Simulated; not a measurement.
# In4Sb4Se4, r2SCAN: a self-consistent calculation at fixed positions

Program: an electronic-structure code (development build), plane waves with its own PAW datasets. The cell is a known structure type with other elements put in, at an estimated volume. It was generated, and needn't be a real material.

## Input

Lengths are in Å, energies in eV and positions fractional. Keys for the starting density, mixing and convergence are left out.

```yaml
crystal:
  lattice:
    - [6.577113, 0.0, 0.0]
    - [0.0, 6.577113, 0.0]
    - [0.0, 0.0, 6.577113]
  atoms:
    - { symbol: In, position: [0.9933, 0.2612, 0.0022] }
    - { symbol: In, position: [0.0067, 0.7388, 0.5022] }
    - { symbol: In, position: [0.5067, 0.2612, 0.5022] }
    - { symbol: In, position: [0.4933, 0.7388, 0.0022] }
    - { symbol: Sb, position: [0.3776, 0.6276, 0.3776] }
    - { symbol: Sb, position: [0.6224, 0.3724, 0.8776] }
    - { symbol: Sb, position: [0.1224, 0.6276, 0.8776] }
    - { symbol: Sb, position: [0.8776, 0.3724, 0.3776] }
    - { symbol: Se, position: [0.6224, 0.8724, 0.6224] }
    - { symbol: Se, position: [0.3776, 0.1276, 0.1224] }
    - { symbol: Se, position: [0.8776, 0.8724, 0.1224] }
    - { symbol: Se, position: [0.1224, 0.1276, 0.6224] }
kpoints:
  mp_grid: { grid: [3, 3, 3], shift: [0.0, 0.0, 0.0] }
magnetization:
  spin_polarized: false
scf:
  occupations: { method: fermi_dirac }
  lower_state_search: "off"
hamiltonian:
  pseudopotentials: { kind: paw }
  xc: r2scan
basis:
  ecutwfc: 500
```

## Result

- Free energy: -70356.5748 eV per cell, -5863.0479 eV per atom (its zero depends on the PAW datasets)
- Energy extrapolated to zero smearing: -70356.5452 eV per cell
- Valence electrons: 176
- k-points at the start of the run: 8
- Spin: not polarised

Electrons near each atom are the smooth valence density's integral over a sphere (radii in Å: In 1.40, Sb 1.40, Se 1.40). The spheres may overlap, only waves up to 11 Å⁻¹ are summed, and the values aren't ionic charges.

| Atom | Electrons |
|---|---|
| In 1 | 11.61 |
| In 2 | 11.61 |
| In 3 | 11.61 |
| In 4 | 11.61 |
| Sb 5 | 13.26 |
| Sb 6 | 13.26 |
| Sb 7 | 13.26 |
| Sb 8 | 13.26 |
| Se 9 | 15.04 |
| Se 10 | 15.04 |
| Se 11 | 15.04 |
| Se 12 | 15.04 |

Long-wave Fourier components of the smooth valence density, as its integral over the cell times exp(-iG·r), in electrons:

| h k l | d, Å | Re | Im |
|---|---|---|---|
| 0 1 0 | 6.577 | 0.88 | 0.00 |
| 1 1 0 | 4.651 | -1.72 | 0.00 |
| 1 -1 0 | 4.651 | 1.72 | 0.00 |
| 1 1 1 | 3.797 | 2.19 | -1.89 |
| 1 1 -1 | 3.797 | -2.19 | -1.89 |
| 1 -1 1 | 3.797 | -2.19 | 1.89 |
| 1 -1 -1 | 3.797 | 2.19 | 1.89 |
| 0 0 2 | 3.289 | 35.3 | -8.85 |
| 0 2 0 | 3.289 | -35.0 | 0.00 |
| 2 0 0 | 3.289 | 35.1 | 0.00 |
| 0 1 2 | 2.941 | -2.10 | -54.2 |
| 0 1 -2 | 2.941 | -2.10 | 54.2 |
| 1 2 0 | 2.941 | -54.4 | 0.00 |
| 1 -2 0 | 2.941 | 54.4 | 0.00 |

This state isn't known to be the ground state.
